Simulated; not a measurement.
# Ba4Sb4Na2, PBE: a self-consistent calculation at fixed positions

Program: an electronic-structure code (development build), plane waves with its own PAW datasets. The cell is a known structure type with other elements put in, at an estimated volume. It was generated, and needn't be a real material.

## Input

Lengths are in Å, energies in eV and positions fractional. Keys for the starting density, mixing and convergence are left out.

```yaml
crystal:
  lattice:
    - [0.0, 0.0, 7.013327]
    - [7.12095, -3.623658, 3.506664]
    - [7.12095, 3.623658, -3.506664]
  atoms:
    - { symbol: Ba, position: [0.29777, 0.06494, 0.66048] }
    - { symbol: Ba, position: [0.70223, 0.93506, 0.33952] }
    - { symbol: Ba, position: [0.20223, 0.66048, 0.06494] }
    - { symbol: Ba, position: [0.79777, 0.33952, 0.93506] }
    - { symbol: Sb, position: [0.29336, 0.81765, 0.40437] }
    - { symbol: Sb, position: [0.70664, 0.18235, 0.59563] }
    - { symbol: Sb, position: [0.20664, 0.40437, 0.81765] }
    - { symbol: Sb, position: [0.79336, 0.59563, 0.18235] }
    - { symbol: Na, position: [0.25, 0.5, 0.5] }
    - { symbol: Na, position: [0.75, 0.5, 0.5] }
kpoints:
  mp_grid: { grid: [4, 3, 3], shift: [0.0, 0.5, 0.5] }
magnetization:
  spin_polarized: false
scf:
  occupations: { method: fermi_dirac, width: 0.0193 }
  lower_state_search: "off"
hamiltonian:
  pseudopotentials: { kind: paw }
  xc: pbe
basis:
  ecutwfc: 420
```

## Result

- Free energy: -52715.7395 eV per cell, -5271.5740 eV per atom (its zero depends on the PAW datasets)
- Energy extrapolated to zero smearing: -52715.7321 eV per cell
- Valence electrons: 118
- k-points at the start of the run: 14
- Spin: not polarised

Electrons near each atom are the smooth valence density's integral over a sphere (radii in Å: Ba 1.40, Sb 1.40, Na 1.40). The spheres may overlap, only waves up to 11 Å⁻¹ are summed, and the values aren't ionic charges.

| Atom | Electrons |
|---|---|
| Ba 1 | 7.36 |
| Ba 2 | 7.36 |
| Ba 3 | 7.36 |
| Ba 4 | 7.36 |
| Sb 5 | 13.19 |
| Sb 6 | 13.19 |
| Sb 7 | 13.19 |
| Sb 8 | 13.19 |
| Na 9 | 8.61 |
| Na 10 | 8.61 |

Long-wave Fourier components of the smooth valence density, as its integral over the cell times exp(-iG·r), in electrons:

| h k l | d, Å | Re | Im |
|---|---|---|---|
| 0 1 1 | 7.121 | 21.3 | 0.00 |
| 0 0 1 | 6.459 | -21.6 | 0.00 |
| 0 1 0 | 6.459 | -21.6 | 0.00 |
| 1 1 1 | 4.114 | -22.2 | 0.00 |
| 1 0 -2 | 4.114 | -22.2 | 0.00 |
| 1 2 0 | 4.114 | 22.2 | 0.00 |
| 1 -1 -1 | 4.114 | 22.2 | 0.00 |
| 0 1 2 | 3.971 | -13.9 | 0.00 |
| 0 2 1 | 3.971 | -13.9 | 0.00 |
| 0 1 -1 | 3.624 | -36.2 | 0.00 |
| 0 2 2 | 3.561 | -41.1 | 0.00 |
| 2 1 -1 | 3.507 | 43.7 | 0.00 |
| 0 0 2 | 3.230 | 9.97 | 0.00 |
| 0 2 0 | 3.230 | 9.97 | 0.00 |

This state isn't known to be the ground state.
